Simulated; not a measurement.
# Ca2Ge2O8, PBE: a self-consistent calculation at fixed positions

Program: an electronic-structure code (development build), plane waves with its own PAW datasets. The cell is a known structure type with other elements put in, then strained and with its atoms displaced. It was generated, and needn't be a real material.

## Input

Lengths are in Å, energies in eV and positions fractional. Keys for the starting density, mixing and convergence are left out.

```yaml
crystal:
  lattice:
    - [-3.824002, 3.799523, 3.365033]
    - [3.787162, -3.779376, 3.299867]
    - [3.809129, 3.764503, -3.341994]
  atoms:
    - { symbol: Ca, position: [0.003252, 0.010959, 0.997462] }
    - { symbol: Ca, position: [0.747207, 0.249141, 0.500423] }
    - { symbol: Ge, position: [0.494483, 0.499703, 0.006163] }
    - { symbol: Ge, position: [0.245762, 0.738543, 0.492109] }
    - { symbol: O, position: [0.504307, 0.346417, 0.167337] }
    - { symbol: O, position: [0.087346, 0.41951, 0.327959] }
    - { symbol: O, position: [0.177125, 0.350202, 0.830728] }
    - { symbol: O, position: [0.0841, 0.751794, 0.674156] }
    - { symbol: O, position: [0.236148, 0.903141, 0.331294] }
    - { symbol: O, position: [0.659402, 0.485354, 0.830144] }
    - { symbol: O, position: [0.577996, 0.903734, 0.667221] }
    - { symbol: O, position: [0.661329, 0.835871, 0.169455] }
kpoints:
  mp_grid: { grid: [4, 4, 4], shift: [0.5, 0.5, 0.5] }
magnetization:
  spin_polarized: false
scf:
  occupations: { method: fermi_dirac }
  lower_state_search: "off"
hamiltonian:
  pseudopotentials: { kind: paw }
  xc: pbe
basis:
  ecutwfc: 420
```

## Result

- Free energy: -16758.3070 eV per cell, -1396.5256 eV per atom (its zero depends on the PAW datasets)
- Energy extrapolated to zero smearing: -16757.9792 eV per cell
- Valence electrons: 96
- k-points at the start of the run: 32
- Spin: not polarised

Electrons near each atom are the smooth valence density's integral over a sphere (radii in Å: Ca 1.40, Ge 1.40, O 0.95). The spheres may overlap, only waves up to 11 Å⁻¹ are summed, and the values aren't ionic charges.

| Atom | Electrons |
|---|---|
| Ca 1 | 8.29 |
| Ca 2 | 8.28 |
| Ge 3 | 16.40 |
| Ge 4 | 16.19 |
| O 5 | 5.77 |
| O 6 | 5.74 |
| O 7 | 5.71 |
| O 8 | 5.57 |
| O 9 | 5.68 |
| O 10 | 5.57 |
| O 11 | 5.64 |
| O 12 | 5.64 |

Long-wave Fourier components of the smooth valence density, as its integral over the cell times exp(-iG·r), in electrons:

| h k l | d, Å | Re | Im |
|---|---|---|---|
| 1 -1 0 | 5.370 | -0.10 | 1.63 |
| 0 0 1 | 5.349 | 0.20 | -0.89 |
| 1 0 -1 | 5.037 | -7.60 | 6.80 |
| 1 0 0 | 5.016 | -7.73 | -8.65 |
| 0 1 -1 | 4.986 | -7.79 | -8.81 |
| 0 1 0 | 4.982 | -9.60 | 7.78 |
| 1 -1 -1 | 3.798 | 43.3 | 0.17 |
| 1 -1 1 | 3.782 | 43.9 | 0.24 |
| 1 1 -1 | 3.332 | 0.47 | 0.29 |
| 2 -1 -1 | 3.044 | -12.3 | -12.9 |
| 2 -1 0 | 3.035 | -11.5 | 10.3 |
| 1 0 -2 | 3.030 | -12.9 | -12.7 |
| 1 0 1 | 3.015 | -12.1 | 10.8 |
| 0 1 -2 | 3.014 | -10.3 | 9.66 |

This state isn't known to be the ground state.
